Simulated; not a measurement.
# Li4Tm2, PBE +U: a self-consistent calculation at fixed positions

Program: an electronic-structure code (development build), plane waves with its own PAW datasets. The cell is a known structure type with other elements put in, at an estimated volume. It was generated, and needn't be a real material.

## Input

Lengths are in Å, energies in eV and positions fractional. Keys for the starting density, mixing and convergence are left out.

```yaml
crystal:
  lattice:
    - [0.0, 3.58430928, 3.58430928]
    - [3.58430928, 0.0, 3.58430928]
    - [3.58430928, 3.58430928, 0.0]
  atoms:
    - { symbol: Li, position: [0.625, 0.625, 0.625], spin: 0.0 }
    - { symbol: Li, position: [0.125, 0.625, 0.625], spin: 0.0 }
    - { symbol: Li, position: [0.625, 0.625, 0.125], spin: 0.0 }
    - { symbol: Li, position: [0.625, 0.125, 0.625], spin: 0.0 }
    - { symbol: Tm, position: [0.0, 0.0, 0.0], spin: 2.0 }
    - { symbol: Tm, position: [0.25, 0.25, 0.25], spin: -2.0 }
kpoints:
  mp_grid: { grid: [4, 4, 4], shift: [0.0, 0.0, 0.0] }
magnetization:
  spin_polarized: true
scf:
  occupations: { method: fermi_dirac }
hamiltonian:
  pseudopotentials: { kind: paw }
  xc: pbe
  hubbard: { projectors: atomic, sites: [{ species: Tm, l: f, u_eff: 6.12 }] }
basis:
  ecutwfc: 420
```

## Result

- Free energy: -26637.6969 eV per cell, -4439.6161 eV per atom (its zero depends on the PAW datasets)
- Energy extrapolated to zero smearing: -26637.6374 eV per cell
- Valence electrons: 58
- k-points at the start of the run: 36 (the crystal's symmetry wasn't imposed)
- Spin: collinear
- Total spin moment of the cell: about 0.0 μB

Electrons near each atom are the smooth valence density's integral over a sphere (radii in Å: Li 1.40, Tm 1.40). The spheres may overlap, only waves up to 11 Å⁻¹ are summed, and the values aren't ionic charges. The spin moments are the program's own, from other spheres that don't overlap.

| Atom | Electrons | Spin moment, μB |
|---|---|---|
| Li 1 | 3.03 | 0.00 |
| Li 2 | 3.03 | 0.00 |
| Li 3 | 3.03 | 0.00 |
| Li 4 | 3.03 | 0.00 |
| Tm 5 | 21.21 | 1.04 |
| Tm 6 | 21.21 | -1.04 |

Long-wave Fourier components of the smooth valence density, as its integral over the cell times exp(-iG·r), in electrons:

| h k l | d, Å | Re | Im |
|---|---|---|---|
| 0 1 0 | 4.139 | 15.2 | -15.2 |
| 1 0 0 | 4.139 | 15.2 | -15.2 |
| 1 1 1 | 4.139 | 15.2 | 15.2 |
| 0 0 1 | 4.139 | 15.2 | -15.2 |
| 1 1 2 | 2.534 | 28.5 | 0.00 |
| 1 2 1 | 2.534 | 28.5 | 0.00 |
| 1 -1 0 | 2.534 | 28.5 | 0.00 |
| 2 1 1 | 2.534 | 28.5 | 0.00 |
| 0 1 -1 | 2.534 | 28.5 | 0.00 |
| 1 0 -1 | 2.534 | 28.5 | 0.00 |
| 0 2 1 | 2.161 | 14.8 | 14.8 |
| 2 0 1 | 2.161 | 14.8 | 14.8 |
| 2 2 1 | 2.161 | 14.8 | -14.8 |
| 1 2 0 | 2.161 | 14.8 | 14.8 |

This state isn't known to be the ground state. An open f shell has many self-consistent states, and a run often ends in a higher one.
